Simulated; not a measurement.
# PdLa, a composed functional: a self-consistent calculation at fixed positions

Program: an electronic-structure code (development build), plane waves with its own PAW datasets. The cell is a known structure type with other elements put in, at an estimated volume. It was generated, and needn't be a real material.

## Input

Lengths are in Å, energies in eV and positions fractional. Keys for the starting density, mixing and convergence are left out.

```yaml
crystal:
  lattice:
    - [3.5781, 0.0, 0.0]
    - [0.0, 3.5781, 0.0]
    - [0.0, 0.0, 3.5781]
  atoms:
    - { symbol: Pd, position: [0.0, 0.0, 0.0] }
    - { symbol: La, position: [0.5, 0.5, 0.5] }
kpoints:
  mp_grid: { grid: [5, 5, 5], shift: [0.5, 0.5, 0.5] }
magnetization:
  spin_polarized: false
scf:
  occupations: { method: fermi_dirac }
  lower_state_search: "off"
hamiltonian:
  pseudopotentials: { kind: paw }
  xc:
    exchange: { pbe: { weight: 1.0, kappa: 0.761, mu: 0.2768 } }
    correlation: lda
basis:
  ecutwfc: 420
```

## Result

- Free energy: -13436.7171 eV per cell, -6718.3586 eV per atom (its zero depends on the PAW datasets)
- Energy extrapolated to zero smearing: -13436.6907 eV per cell
- Valence electrons: 29
- k-points at the start of the run: 10
- Spin: not polarised

Electrons near each atom are the smooth valence density's integral over a sphere (radii in Å: Pd 1.40, La 1.40). The spheres may overlap, only waves up to 11 Å⁻¹ are summed, and the values aren't ionic charges.

| Atom | Electrons |
|---|---|
| Pd 1 | 17.43 |
| La 2 | 8.35 |

Long-wave Fourier components of the smooth valence density, as the integral over the cell of the density times exp(-iG·r), in electrons:

| h k l | d, Å | Re | Im |
|---|---|---|---|
| 0 0 1 | 3.578 | 8.03 | 0.00 |
| 0 1 0 | 3.578 | 8.03 | 0.00 |
| 1 0 0 | 3.578 | 8.03 | 0.00 |
| 0 1 1 | 2.530 | 12.9 | 0.00 |
| 0 1 -1 | 2.530 | 12.9 | 0.00 |
| 1 0 1 | 2.530 | 12.9 | 0.00 |
| 1 0 -1 | 2.530 | 12.9 | 0.00 |
| 1 1 0 | 2.530 | 12.9 | 0.00 |
| 1 -1 0 | 2.530 | 12.9 | 0.00 |
| 1 1 1 | 2.066 | 6.01 | 0.00 |
| 1 1 -1 | 2.066 | 6.01 | 0.00 |
| 1 -1 1 | 2.066 | 6.01 | 0.00 |
| 1 -1 -1 | 2.066 | 6.01 | 0.00 |
| 0 0 2 | 1.789 | 6.90 | 0.00 |

This state isn't known to be the ground state.
